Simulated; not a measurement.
# Sn2O4, r2SCAN: a self-consistent calculation at fixed positions

Program: an electronic-structure code (development build), plane waves with its own PAW datasets. The cell matches entry 2104754 of the Crystallography Open Database, at 1.033 times its volume per atom.

## Input

Lengths are in Å, energies in eV and positions fractional. Keys for the starting density, mixing and convergence are left out.

```yaml
crystal:
  lattice:
    - [4.78749008, 0.0, 0.0]
    - [0.0, 4.78749008, 0.0]
    - [0.0, 0.0, 3.22207536]
  atoms:
    - { symbol: Sn, position: [0.0, 0.0, 0.0] }
    - { symbol: Sn, position: [0.5, 0.5, 0.5] }
    - { symbol: O, position: [0.3053, 0.3053, 0.0] }
    - { symbol: O, position: [0.1947, 0.8053, 0.5] }
    - { symbol: O, position: [0.6947, 0.6947, 0.0] }
    - { symbol: O, position: [0.8053, 0.1947, 0.5] }
kpoints:
  mp_grid: { grid: [4, 4, 6], shift: [0.0, 0.0, 0.5] }
magnetization:
  spin_polarized: false
scf:
  occupations: { method: methfessel_paxton, width: 0.0475 }
  lower_state_search: "off"
hamiltonian:
  pseudopotentials: { kind: paw }
  xc: r2scan
basis:
  ecutwfc: 500
```

## Result

- Free energy: -14352.4093 eV per cell, -2392.0682 eV per atom (its zero depends on the PAW datasets)
- Energy extrapolated to zero smearing: -14352.4093 eV per cell
- Valence electrons: 52
- k-points at the start of the run: 18
- Spin: not polarised

Electrons near each atom are the smooth valence density's integral over a sphere (radii in Å: Sn 1.40, O 0.95). The spheres may overlap, only waves up to 11 Å⁻¹ are summed, and the values aren't ionic charges.

| Atom | Electrons |
|---|---|
| Sn 1 | 12.57 |
| Sn 2 | 12.57 |
| O 3 | 5.79 |
| O 4 | 5.79 |
| O 5 | 5.79 |
| O 6 | 5.79 |

Long-wave Fourier components of the smooth valence density, as its integral over the cell times exp(-iG·r), in electrons:

| h k l | d, Å | Re | Im |
|---|---|---|---|
| 1 1 0 | 3.385 | 19.7 | 0.00 |
| 1 -1 0 | 3.385 | 19.7 | 0.00 |
| 0 1 1 | 2.673 | 8.86 | 0.00 |
| 0 1 -1 | 2.673 | 8.86 | 0.00 |
| 1 0 1 | 2.673 | 8.86 | 0.00 |
| 1 0 -1 | 2.673 | 8.86 | 0.00 |
| 0 2 0 | 2.394 | 1.66 | 0.00 |
| 2 0 0 | 2.394 | 1.66 | 0.00 |
| 1 1 1 | 2.334 | -13.1 | 0.00 |
| 1 1 -1 | 2.334 | -13.1 | 0.00 |
| 1 -1 1 | 2.334 | 13.1 | 0.00 |
| 1 -1 -1 | 2.334 | 13.1 | 0.00 |
| 1 2 0 | 2.141 | 8.07 | 0.00 |
| 1 -2 0 | 2.141 | -8.07 | 0.00 |

This state isn't known to be the ground state.
